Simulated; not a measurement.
# Li10Sm2, PBE: a self-consistent calculation at fixed positions

Program: an electronic-structure code (development build), plane waves with its own PAW datasets. The cell is a known structure type with other elements put in, at an estimated volume. It was generated, and needn't be a real material.

## Input

Lengths are in Å, energies in eV and positions fractional. Keys for the starting density, mixing and convergence are left out.

```yaml
crystal:
  lattice:
    - [2.49188852, 4.31607343, 4.05532405]
    - [-2.49188852, 4.31607343, 0.0]
    - [2.49188852, 4.31607343, -4.05532405]
  atoms:
    - { symbol: Li, position: [0.16665, 0.3334, 0.16665] }
    - { symbol: Li, position: [0.66665, 0.3334, 0.66665] }
    - { symbol: Li, position: [0.3333, 0.6667, 0.3333] }
    - { symbol: Li, position: [0.8333, 0.6667, 0.8333] }
    - { symbol: Sm, position: [0.0, 0.0, 0.0] }
    - { symbol: Sm, position: [0.5, 0.0, 0.5] }
    - { symbol: Li, position: [0.0, 0.5, 0.5] }
    - { symbol: Li, position: [0.5, 0.5, 0.0] }
    - { symbol: Li, position: [0.0, 0.0, 0.5] }
    - { symbol: Li, position: [0.5, 0.0, 0.0] }
    - { symbol: Li, position: [0.25, 0.5, 0.75] }
    - { symbol: Li, position: [0.75, 0.5, 0.25] }
kpoints:
  mp_grid: { grid: [3, 4, 3], shift: [0.5, 0.0, 0.5] }
magnetization:
  spin_polarized: true
scf:
  occupations: { method: fermi_dirac }
hamiltonian:
  pseudopotentials: { kind: paw }
  xc: pbe
basis:
  ecutwfc: 420
```

## Result

- Free energy: -18530.6233 eV per cell, -1544.2186 eV per atom (its zero depends on the PAW datasets)
- Energy extrapolated to zero smearing: -18530.3518 eV per cell
- Valence electrons: 62
- k-points at the start of the run: 14
- Spin: collinear
- Total spin moment of the cell: about 15.0 μB

Electrons near each atom are the smooth valence density's integral over a sphere (radii in Å: Li 1.40, Sm 1.40). The spheres may overlap, only waves up to 11 Å⁻¹ are summed, and the values aren't ionic charges. The spin moments are the program's own, from other spheres that don't overlap.

| Atom | Electrons | Spin moment, μB |
|---|---|---|
| Li 1 | 3.03 | 0.10 |
| Li 2 | 3.03 | 0.10 |
| Li 3 | 3.03 | 0.10 |
| Li 4 | 3.03 | 0.10 |
| Sm 5 | 13.86 | 5.82 |
| Sm 6 | 13.86 | 5.82 |
| Li 7 | 2.98 | 0.06 |
| Li 8 | 2.98 | 0.06 |
| Li 9 | 2.98 | 0.06 |
| Li 10 | 2.98 | 0.06 |
| Li 11 | 2.98 | 0.06 |
| Li 12 | 2.98 | 0.06 |

Long-wave Fourier components of the smooth valence density, as its integral over the cell times exp(-iG·r), in electrons:

| h k l | d, Å | Re | Im |
|---|---|---|---|
| 0 1 0 | 4.316 | 13.8 | 0.00 |
| 1 0 1 | 4.316 | 13.8 | 0.00 |
| 1 1 1 | 4.316 | 13.8 | 0.00 |
| 1 0 -1 | 4.055 | 17.7 | 0.00 |
| 0 0 2 | 2.955 | 17.2 | 0.00 |
| 1 1 -1 | 2.955 | 17.2 | 0.00 |
| 1 -1 -1 | 2.955 | 17.2 | 0.00 |
| 2 0 0 | 2.955 | 17.2 | 0.00 |
| 0 1 2 | 2.955 | 17.2 | 0.00 |
| 2 1 0 | 2.955 | 17.2 | 0.00 |
| 1 -1 1 | 2.492 | 17.6 | 0.00 |
| 2 1 2 | 2.492 | 17.6 | 0.00 |
| 1 2 1 | 2.492 | 17.6 | 0.00 |
| 0 2 0 | 2.158 | 18.0 | 0.00 |

This state isn't known to be the ground state. An open f shell has many self-consistent states, and a run often ends in a higher one.
